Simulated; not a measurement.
# IrHo, a composed functional: a self-consistent calculation at fixed positions

Program: an electronic-structure code (development build), plane waves with its own PAW datasets. The cell is a known structure type with other elements put in, at an estimated volume. It was generated, and needn't be a real material.

## Input

Lengths are in Å, energies in eV and positions fractional. Keys for the starting density, mixing and convergence are left out.

```yaml
crystal:
  lattice:
    - [3.585901, 0.0, 0.0]
    - [0.0, 3.585901, 0.0]
    - [0.0, 0.0, 3.585901]
  atoms:
    - { symbol: Ir, position: [0.0, 0.0, 0.0] }
    - { symbol: Ho, position: [0.5, 0.5, 0.5] }
kpoints:
  mp_grid: { grid: [3, 3, 3], shift: [0, 0, 0] }
magnetization:
  spin_polarized: false
scf:
  occupations: { method: fermi_dirac }
hamiltonian:
  pseudopotentials: { kind: paw }
  xc:
    exchange: pbe
    correlation: pbe
    exx: { coeff: 0.441, omega: 0.139 }
basis:
  ecutwfc: 420
```

## Result

The hybrid ran on the mesh above. Its free energy and density were then corrected to a 5×5×5 mesh, by adding the change that a PBE run showed between the two meshes.

- Free energy: -23255.1953 eV per cell, -11627.5976 eV per atom (its zero depends on the PAW datasets)
- Valence electrons: 38
- Spin: not polarised

Electrons near each atom are the smooth valence density's integral over a sphere (radii in Å: Ir 1.40, Ho 1.40). The spheres may overlap, only waves up to 11 Å⁻¹ are summed, and the values aren't ionic charges.

| Atom | Electrons |
|---|---|
| Ir 1 | 15.82 |
| Ho 2 | 18.63 |

Long-wave Fourier components of the smooth valence density, as its integral over the cell times exp(-iG·r), in electrons:

| h k l | d, Å | Re | Im |
|---|---|---|---|
| 0 0 1 | 3.586 | -3.22 | 0.00 |
| 0 1 0 | 3.586 | -3.22 | 0.00 |
| 1 0 0 | 3.586 | -3.22 | 0.00 |
| 0 1 1 | 2.536 | 19.9 | 0.00 |
| 0 1 -1 | 2.536 | 19.9 | 0.00 |
| 1 0 1 | 2.536 | 19.9 | 0.00 |
| 1 0 -1 | 2.536 | 19.9 | 0.00 |
| 1 1 0 | 2.536 | 19.9 | 0.00 |
| 1 -1 0 | 2.536 | 19.9 | 0.00 |
| 1 1 1 | 2.070 | -3.73 | 0.00 |
| 1 1 -1 | 2.070 | -3.71 | 0.00 |
| 1 -1 1 | 2.070 | -3.73 | 0.00 |
| 1 -1 -1 | 2.070 | -3.71 | 0.00 |
| 0 0 2 | 1.793 | 12.6 | 0.00 |

This state isn't known to be the ground state.
